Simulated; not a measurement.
# TmSb, PBE: a self-consistent calculation at fixed positions

Program: an electronic-structure code (development build), plane waves with its own PAW datasets. The cell is a known structure type with other elements put in, then strained and with its atoms displaced. It was generated, and needn't be a real material.

## Input

Lengths are in Å, energies in eV and positions fractional. Keys for the starting density, mixing and convergence are left out.

```yaml
crystal:
  lattice:
    - [0.033699, 2.857701, 2.972331]
    - [2.815415, 0.046098, 2.959932]
    - [2.841612, 2.8715, 0.019901]
  atoms:
    - { symbol: Tm, position: [0.999386, 0.991906, 0.01273] }
    - { symbol: Sb, position: [0.505126, 0.48018, 0.522678] }
kpoints:
  mp_grid: { grid: [6, 6, 5], shift: [0.0, 0.0, 0.0] }
magnetization:
  spin_polarized: false
scf:
  occupations: { method: fermi_dirac, width: 0.0508 }
  lower_state_search: "off"
hamiltonian:
  pseudopotentials: { kind: paw }
  xc: pbe
basis:
  ecutwfc: 420
```

## Result

- Free energy: -19396.8672 eV per cell, -9698.4336 eV per atom (its zero depends on the PAW datasets)
- Energy extrapolated to zero smearing: -19396.8090 eV per cell
- Valence electrons: 38
- k-points at the start of the run: 92
- Spin: not polarised

Electrons near each atom are the smooth valence density's integral over a sphere (radii in Å: Tm 1.40, Sb 1.40). The spheres may overlap, only waves up to 11 Å⁻¹ are summed, and the values aren't ionic charges.

| Atom | Electrons |
|---|---|
| Tm 1 | 21.08 |
| Sb 2 | 13.44 |

Long-wave Fourier components of the smooth valence density, as its integral over the cell times exp(-iG·r), in electrons:

| h k l | d, Å | Re | Im |
|---|---|---|---|
| 1 1 1 | 3.350 | 7.00 | 0.07 |
| 0 0 1 | 3.320 | 7.02 | 0.05 |
| 1 0 0 | 3.296 | 6.97 | 0.38 |
| 0 1 0 | 3.278 | 7.01 | -0.35 |
| 1 1 0 | 2.956 | 24.4 | 1.67 |
| 1 0 1 | 2.841 | 23.5 | -2.64 |
| 0 1 1 | 2.811 | 23.5 | -0.59 |
| 2 1 1 | 2.060 | 17.9 | -0.75 |
| 1 2 1 | 2.040 | 17.8 | 0.74 |
| 0 1 -1 | 2.037 | 17.5 | 3.11 |
| 1 0 -1 | 2.035 | 17.7 | 1.64 |
| 1 1 2 | 2.020 | 17.4 | -2.35 |
| 1 -1 0 | 1.977 | 17.1 | -1.43 |
| 2 2 1 | 1.778 | 5.26 | 0.10 |

This state isn't known to be the ground state.
